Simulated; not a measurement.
# C4N2H4, r2SCAN: a self-consistent calculation at fixed positions

Program: an electronic-structure code (development build), plane waves with its own PAW datasets. The system is an isolated atom, molecule or cluster in a periodic box.

## Input

Lengths are in Å, energies in eV and positions fractional. Keys for the starting density, mixing and convergence are left out.

```yaml
crystal:
  lattice:
    - [14.000455, 0.0, 0.0]
    - [0.0, 9.865301, 0.0]
    - [0.0, 0.0, 13.439698]
  atoms:
    - { symbol: C, position: [0.402839045, 0.490823691, 0.495536672] }
    - { symbol: C, position: [0.46617213, 0.480829707, 0.581492501] }
    - { symbol: "N", position: [0.561160472, 0.501658605, 0.571698019] }
    - { symbol: C, position: [0.599484283, 0.513100449, 0.476329899] }
    - { symbol: "N", position: [0.54351015, 0.533584201, 0.39375915] }
    - { symbol: C, position: [0.449410485, 0.51147715, 0.400765447] }
    - { symbol: H, position: [0.328621843, 0.492699481, 0.50820832] }
    - { symbol: H, position: [0.434421271, 0.466367476, 0.657666751] }
    - { symbol: H, position: [0.671378157, 0.5275256, 0.472371456] }
    - { symbol: H, position: [0.40504147, 0.533632524, 0.342333249] }
kpoints:
  mp_grid: { grid: [1, 1, 1], shift: [0.0, 0.0, 0.0] }
magnetization:
  spin_polarized: false
scf:
  occupations: { method: fermi_dirac }
  lower_state_search: "off"
hamiltonian:
  pseudopotentials: { kind: paw }
  xc: r2scan
total_charge: 1
basis:
  ecutwfc: 500
```

## Result

- Free energy: -1830.9723 eV per cell, -183.0972 eV per atom (its zero depends on the PAW datasets)
- Energy extrapolated to zero smearing: -1830.8968 eV per cell
- Valence electrons: 29
- k-points at the start of the run: 1
- Spin: not polarised

Electrons near each atom are the smooth valence density's integral over a sphere (radii in Å: C 1.06, N 1.02, H 0.66). The spheres may overlap, only waves up to 11 Å⁻¹ are summed, and the values aren't ionic charges.

| Atom | Electrons |
|---|---|
| C 1 | 4.49 |
| C 2 | 4.59 |
| N 3 | 5.25 |
| C 4 | 4.75 |
| N 5 | 5.31 |
| C 6 | 4.75 |
| H 7 | 0.90 |
| H 8 | 0.80 |
| H 9 | 0.96 |
| H 10 | 0.94 |

Long-wave Fourier components of the smooth valence density, as its integral over the cell times exp(-iG·r), in electrons:

| h k l | d, Å | Re | Im |
|---|---|---|---|
| 1 0 0 | 14.001 | -25.1 | 0.36 |
| 0 0 1 | 13.440 | -24.8 | -2.02 |
| 0 1 0 | 9.865 | -27.4 | 1.08 |
| 1 0 1 | 9.695 | 21.2 | 1.22 |
| 1 0 -1 | 9.695 | 21.2 | -2.23 |
| 1 1 0 | 8.064 | 23.0 | -1.29 |
| 1 -1 0 | 8.064 | 24.4 | 0.58 |
| 0 1 1 | 7.953 | 24.7 | 1.03 |
| 0 1 -1 | 7.953 | 22.2 | -2.70 |
| 2 0 0 | 7.000 | 15.6 | -0.70 |
| 1 1 1 | 6.915 | -20.6 | -0.40 |
| 1 1 -1 | 6.915 | -18.2 | 2.80 |
| 1 -1 1 | 6.915 | -19.6 | -1.81 |
| 1 -1 -1 | 6.915 | -21.9 | 1.35 |

This state isn't known to be the ground state.
